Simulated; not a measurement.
# Y2F2O2, a composed functional: a self-consistent calculation at fixed positions

Program: an electronic-structure code (development build), plane waves with its own PAW datasets. The cell matches entry 2106385 of the Crystallography Open Database, at 1.040 times its volume per atom.

## Input

Lengths are in Å, energies in eV and positions fractional. Keys for the starting density, mixing and convergence are left out.

```yaml
crystal:
  lattice:
    - [3.846665, 0.0, 0.0]
    - [-1.923332, 3.331311, 0.0]
    - [-1.923332, 1.110437, 6.37903]
  atoms:
    - { symbol: "Y", position: [0.2412, 0.7588, 0.7236] }
    - { symbol: "Y", position: [0.7588, 0.2412, 0.2764] }
    - { symbol: F, position: [0.372, 0.628, 0.116] }
    - { symbol: F, position: [0.628, 0.372, 0.884] }
    - { symbol: O, position: [0.117, 0.883, 0.351] }
    - { symbol: O, position: [0.883, 0.117, 0.649] }
kpoints:
  mp_grid: { grid: [6, 6, 3], shift: [0.0, 0.0, 0.5] }
magnetization:
  spin_polarized: false
scf:
  occupations: { method: fermi_dirac, width: 0.0296 }
  lower_state_search: "off"
hamiltonian:
  pseudopotentials: { kind: paw }
  xc:
    exchange: { pbe: { weight: 1.0, kappa: 1.244, mu: 0.1759 } }
    correlation: pbesol
basis:
  ecutwfc: 420
```

## Result

- Free energy: -10422.8056 eV per cell, -1737.1343 eV per atom (its zero depends on the PAW datasets)
- Energy extrapolated to zero smearing: -10422.8056 eV per cell
- Valence electrons: 48
- k-points at the start of the run: 34
- Spin: not polarised

Electrons near each atom are the smooth valence density's integral over a sphere (radii in Å: Y 1.40, F 0.96, O 0.95). The spheres may overlap, only waves up to 11 Å⁻¹ are summed, and the values aren't ionic charges.

| Atom | Electrons |
|---|---|
| Y 1 | 8.91 |
| Y 2 | 8.91 |
| F 3 | 6.74 |
| F 4 | 6.74 |
| O 5 | 5.73 |
| O 6 | 5.73 |

Long-wave Fourier components of the smooth valence density, as its integral over the cell times exp(-iG·r), in electrons:

| h k l | d, Å | Re | Im |
|---|---|---|---|
| 0 0 1 | 6.379 | 0.19 | 0.00 |
| 0 1 0 | 3.282 | -0.10 | 0.00 |
| 1 0 0 | 3.282 | -0.10 | 0.00 |
| 1 -1 -1 | 3.282 | -0.10 | 0.00 |
| 0 0 2 | 3.189 | -12.2 | 0.00 |
| 0 1 1 | 3.146 | -10.5 | 0.00 |
| 1 0 -1 | 3.146 | -10.5 | 0.00 |
| 1 -1 0 | 3.146 | -10.5 | 0.00 |
| 0 1 -1 | 2.734 | -9.69 | 0.00 |
| 1 0 1 | 2.734 | -9.69 | 0.00 |
| 1 -1 -2 | 2.734 | -9.69 | 0.00 |
| 1 0 -2 | 2.513 | 1.77 | 0.00 |
| 0 1 2 | 2.513 | 1.77 | 0.00 |
| 1 -1 1 | 2.513 | 1.77 | 0.00 |

This state isn't known to be the ground state.
